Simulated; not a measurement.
# Hg3In4, r2SCAN: a self-consistent calculation at fixed positions

Program: an electronic-structure code (development build), plane waves with its own PAW datasets. The cell is a crystal's, with a point defect. It was generated, and needn't be a real material.

## Input

Lengths are in Å, energies in eV and positions fractional. Keys for the starting density, mixing and convergence are left out.

```yaml
crystal:
  lattice:
    - [3.877844, 2.081428, -4.451323]
    - [-3.672679, 6.119016, 0.109054]
    - [1.783802, 1.066199, 4.336058]
  atoms:
    - { symbol: Hg, position: [0.024004, 0.526327, 0.94813] }
    - { symbol: Hg, position: [0.513252, 0.717852, 0.569037] }
    - { symbol: Hg, position: [0.507916, 0.210166, 0.481054] }
    - { symbol: In, position: [0.959853, 0.258023, 0.466883] }
    - { symbol: In, position: [0.9614, 0.741949, 0.477546] }
    - { symbol: In, position: [0.557329, 0.507255, 0.075032] }
    - { symbol: In, position: [0.503284, 0.009447, 0.020742] }
kpoints:
  mp_grid: { grid: [3, 3, 4], shift: [0.5, 0.5, 0.0] }
magnetization:
  spin_polarized: false
scf:
  occupations: { method: fermi_dirac, width: 0.0175 }
  lower_state_search: "off"
hamiltonian:
  pseudopotentials: { kind: paw }
  xc: r2scan
basis:
  ecutwfc: 500
```

## Result

- Free energy: -63929.5775 eV per cell, -9132.7968 eV per atom (its zero depends on the PAW datasets)
- Energy extrapolated to zero smearing: -63929.5757 eV per cell
- Valence electrons: 112
- k-points at the start of the run: 19
- Spin: not polarised

Electrons near each atom are the smooth valence density's integral over a sphere (radii in Å: Hg 1.40, In 1.40). The spheres may overlap, only waves up to 11 Å⁻¹ are summed, and the values aren't ionic charges.

| Atom | Electrons |
|---|---|
| Hg 1 | 18.64 |
| Hg 2 | 18.63 |
| Hg 3 | 18.66 |
| In 4 | 11.34 |
| In 5 | 11.41 |
| In 6 | 11.44 |
| In 7 | 11.39 |

Long-wave Fourier components of the smooth valence density, as its integral over the cell times exp(-iG·r), in electrons:

| h k l | d, Å | Re | Im |
|---|---|---|---|
| 0 1 0 | 7.130 | -18.3 | 3.06 |
| 1 0 0 | 5.887 | -17.6 | 9.15 |
| 1 -1 0 | 4.638 | -17.9 | -3.92 |
| 0 0 1 | 4.526 | -16.1 | 0.76 |
| 1 1 0 | 4.447 | -18.0 | 1.42 |
| 1 0 -1 | 4.371 | 5.71 | -8.01 |
| 0 1 -1 | 3.825 | -3.96 | 6.40 |
| 0 1 1 | 3.817 | -22.0 | -0.19 |
| 1 -1 -1 | 3.777 | -5.38 | 3.32 |
| 1 1 -1 | 3.678 | -16.6 | 6.79 |
| 0 2 0 | 3.565 | -12.1 | -18.8 |
| 1 0 1 | 3.116 | 9.70 | -2.68 |
| 1 -2 0 | 3.109 | 4.83 | -13.0 |
| 1 2 0 | 2.993 | 5.47 | 4.26 |

This state isn't known to be the ground state.
